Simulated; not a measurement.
# O2WCu, r2SCAN: a self-consistent calculation at fixed positions

Program: an electronic-structure code (development build), plane waves with its own PAW datasets. The cell is a known structure type with other elements put in, then strained and with its atoms displaced. It was generated, and needn't be a real material.

## Input

Lengths are in Å, energies in eV and positions fractional. Keys for the starting density, mixing and convergence are left out.

```yaml
crystal:
  lattice:
    - [2.687723, -0.002282, -0.003082]
    - [1.339153, 5.132891, 0.005227]
    - [1.338879, -0.029894, 3.112055]
  atoms:
    - { symbol: O, position: [0.450199, 0.244088, 0.897731] }
    - { symbol: O, position: [0.563772, 0.781621, 0.066577] }
    - { symbol: W, position: [0.944786, 0.536736, 0.508724] }
    - { symbol: Cu, position: [0.9818, 0.000946, 0.97499] }
kpoints:
  mp_grid: { grid: [7, 4, 6], shift: [0.0, 0.5, 0.5] }
magnetization:
  spin_polarized: false
scf:
  occupations: { method: fermi_dirac }
  lower_state_search: "off"
hamiltonian:
  pseudopotentials: { kind: paw }
  xc: r2scan
basis:
  ecutwfc: 500
```

## Result

- Free energy: -18161.1326 eV per cell, -4540.2831 eV per atom (its zero depends on the PAW datasets)
- Energy extrapolated to zero smearing: -18161.0761 eV per cell
- Valence electrons: 45
- k-points at the start of the run: 84
- Spin: not polarised

Electrons near each atom are the smooth valence density's integral over a sphere (radii in Å: O 0.95, W 1.40, Cu 1.40). The spheres may overlap, only waves up to 11 Å⁻¹ are summed, and the values aren't ionic charges.

| Atom | Electrons |
|---|---|
| O 1 | 5.76 |
| O 2 | 5.88 |
| W 3 | 12.36 |
| Cu 4 | 20.35 |

Long-wave Fourier components of the smooth valence density, as its integral over the cell times exp(-iG·r), in electrons:

| h k l | d, Å | Re | Im |
|---|---|---|---|
| 0 1 0 | 5.134 | 7.73 | 2.26 |
| 0 0 1 | 3.114 | 14.7 | 3.64 |
| 0 1 -1 | 2.672 | 16.8 | -2.74 |
| 0 1 1 | 2.653 | 24.5 | 0.39 |
| 0 2 0 | 2.567 | 11.3 | -1.67 |
| 1 1 0 | 2.402 | 4.27 | 1.23 |
| 1 0 0 | 2.401 | 10.9 | 3.62 |
| 1 0 1 | 2.400 | 2.75 | 1.63 |
| 1 1 1 | 2.394 | 11.5 | 3.81 |
| 1 -1 1 | 2.005 | 18.6 | 5.71 |
| 1 2 0 | 2.004 | 20.2 | -0.30 |
| 1 -1 0 | 2.002 | 9.57 | -0.71 |
| 1 2 1 | 1.996 | 9.82 | 3.34 |
| 0 2 -1 | 1.988 | 1.88 | 1.30 |

This state isn't known to be the ground state.
